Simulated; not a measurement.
# PuSn3, PBE: a self-consistent calculation at fixed positions

Program: an electronic-structure code (development build), plane waves with its own PAW datasets. The cell matches entry 1537745 of the Crystallography Open Database, at 1.018 times its volume per atom.

## Input

Lengths are in Å, energies in eV and positions fractional. Keys for the starting density, mixing and convergence are left out.

```yaml
crystal:
  lattice:
    - [4.657078, 0.0, 0.0]
    - [0.0, 4.657078, 0.0]
    - [0.0, 0.0, 4.657078]
  atoms:
    - { symbol: Pu, position: [0.0, 0.0, 0.0] }
    - { symbol: Sn, position: [0.0, 0.5, 0.5] }
    - { symbol: Sn, position: [0.5, 0.0, 0.5] }
    - { symbol: Sn, position: [0.5, 0.5, 0.0] }
kpoints:
  mp_grid: { grid: [4, 4, 4], shift: [0.0, 0.0, 0.0] }
magnetization:
  spin_polarized: false
scf:
  occupations: { method: fermi_dirac }
  lower_state_search: "off"
hamiltonian:
  pseudopotentials: { kind: paw }
  xc: pbe
basis:
  ecutwfc: 420
```

## Result

- Free energy: -33143.9078 eV per cell, -8285.9769 eV per atom (its zero depends on the PAW datasets)
- Energy extrapolated to zero smearing: -33143.6563 eV per cell
- Valence electrons: 58
- k-points at the start of the run: 10
- Spin: not polarised

Electrons near each atom are the smooth valence density's integral over a sphere (radii in Å: Pu 1.40, Sn 1.40). The spheres may overlap, only waves up to 11 Å⁻¹ are summed, and the values aren't ionic charges.

| Atom | Electrons |
|---|---|
| Pu 1 | 13.24 |
| Sn 2 | 12.25 |
| Sn 3 | 12.25 |
| Sn 4 | 12.25 |

Long-wave Fourier components of the smooth valence density, as the integral over the cell of the density times exp(-iG·r), in electrons:

| h k l | d, Å | Re | Im |
|---|---|---|---|
| 0 0 1 | 4.657 | 0.45 | 0.00 |
| 0 1 0 | 4.657 | 0.45 | 0.00 |
| 1 0 0 | 4.657 | 0.45 | 0.00 |
| 0 1 1 | 3.293 | -0.58 | 0.00 |
| 0 1 -1 | 3.293 | -0.58 | 0.00 |
| 1 0 1 | 3.293 | -0.58 | 0.00 |
| 1 0 -1 | 3.293 | -0.58 | 0.00 |
| 1 1 0 | 3.293 | -0.58 | 0.00 |
| 1 -1 0 | 3.293 | -0.58 | 0.00 |
| 1 1 1 | 2.689 | 28.3 | 0.00 |
| 1 1 -1 | 2.689 | 28.3 | 0.00 |
| 1 -1 1 | 2.689 | 28.3 | 0.00 |
| 1 -1 -1 | 2.689 | 28.3 | 0.00 |
| 0 0 2 | 2.329 | 23.8 | 0.00 |

This state isn't known to be the ground state.
